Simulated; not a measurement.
# Er4Cd2S8, a composed functional: a self-consistent calculation at fixed positions

Program: an electronic-structure code (development build), plane waves with its own PAW datasets. The cell is a crystal's, with a point defect. It was generated, and needn't be a real material.

## Input

Lengths are in Å, energies in eV and positions fractional. Keys for the starting density, mixing and convergence are left out.

```yaml
crystal:
  lattice:
    - [0.179773, 5.43504, 5.360744]
    - [5.569015, 0.094042, 5.446475]
    - [5.694103, 5.645859, -0.031046]
  atoms:
    - { symbol: Er, position: [0.126137, 0.108022, 0.135693] }
    - { symbol: Cd, position: [0.879631, 0.879523, 0.870995] }
    - { symbol: Er, position: [0.497243, 0.494758, 0.505064] }
    - { symbol: Er, position: [0.004596, 0.503977, 0.484737] }
    - { symbol: Cd, position: [0.503116, 0.501378, 0.997072] }
    - { symbol: Er, position: [0.501964, 0.007302, 0.494139] }
    - { symbol: S, position: [0.256584, 0.25482, 0.260115] }
    - { symbol: S, position: [0.27786, 0.735275, 0.743523] }
    - { symbol: S, position: [0.261078, 0.247167, 0.724472] }
    - { symbol: S, position: [0.742313, 0.27791, 0.746115] }
    - { symbol: S, position: [0.725592, 0.262209, 0.260342] }
    - { symbol: S, position: [0.736829, 0.743106, 0.743371] }
    - { symbol: S, position: [0.270029, 0.715743, 0.252425] }
    - { symbol: S, position: [0.734498, 0.745744, 0.278167] }
kpoints:
  mp_grid: { grid: [3, 3, 3], shift: [0.0, 0.5, 0.0] }
magnetization:
  spin_polarized: false
scf:
  occupations: { method: fermi_dirac }
  lower_state_search: "off"
hamiltonian:
  pseudopotentials: { kind: paw }
  xc: { exchange: { rpbe: 0.85, pbe: 0.15 }, correlation: pbesol }
basis:
  ecutwfc: 420
```

## Result

- Free energy: -72258.4496 eV per cell, -5161.3178 eV per atom (its zero depends on the PAW datasets)
- Energy extrapolated to zero smearing: -72257.3360 eV per cell
- Valence electrons: 176
- k-points at the start of the run: 14
- Spin: not polarised

Electrons near each atom are the smooth valence density's integral over a sphere (radii in Å: Er 1.40, Cd 1.40, S 1.32). The spheres may overlap, only waves up to 11 Å⁻¹ are summed, and the values aren't ionic charges.

| Atom | Electrons |
|---|---|
| Er 1 | 20.11 |
| Cd 2 | 18.72 |
| Er 3 | 20.07 |
| Er 4 | 20.08 |
| Cd 5 | 18.72 |
| Er 6 | 20.10 |
| S 7 | 5.47 |
| S 8 | 5.42 |
| S 9 | 5.48 |
| S 10 | 5.41 |
| S 11 | 5.52 |
| S 12 | 5.37 |
| S 13 | 5.54 |
| S 14 | 5.43 |

Long-wave Fourier components of the smooth valence density, as its integral over the cell times exp(-iG·r), in electrons:

| h k l | d, Å | Re | Im |
|---|---|---|---|
| 0 0 1 | 6.471 | -18.4 | -3.28 |
| 1 1 1 | 6.421 | 15.5 | -1.23 |
| 0 1 0 | 6.281 | -12.5 | -0.86 |
| 1 0 0 | 6.150 | -14.7 | -1.82 |
| 0 1 1 | 5.535 | 2.05 | 0.40 |
| 1 0 1 | 5.486 | 0.20 | -2.37 |
| 1 1 0 | 5.418 | 1.43 | 0.38 |
| 1 1 2 | 4.009 | -34.0 | -1.50 |
| 0 1 -1 | 3.898 | 33.3 | 2.88 |
| 1 2 1 | 3.893 | -31.1 | -1.76 |
| 1 0 -1 | 3.851 | 33.6 | 2.58 |
| 2 1 1 | 3.814 | -30.9 | 2.50 |
| 1 -1 0 | 3.793 | 30.9 | -2.20 |
| 1 2 2 | 3.384 | -50.0 | 2.31 |

This state isn't known to be the ground state.
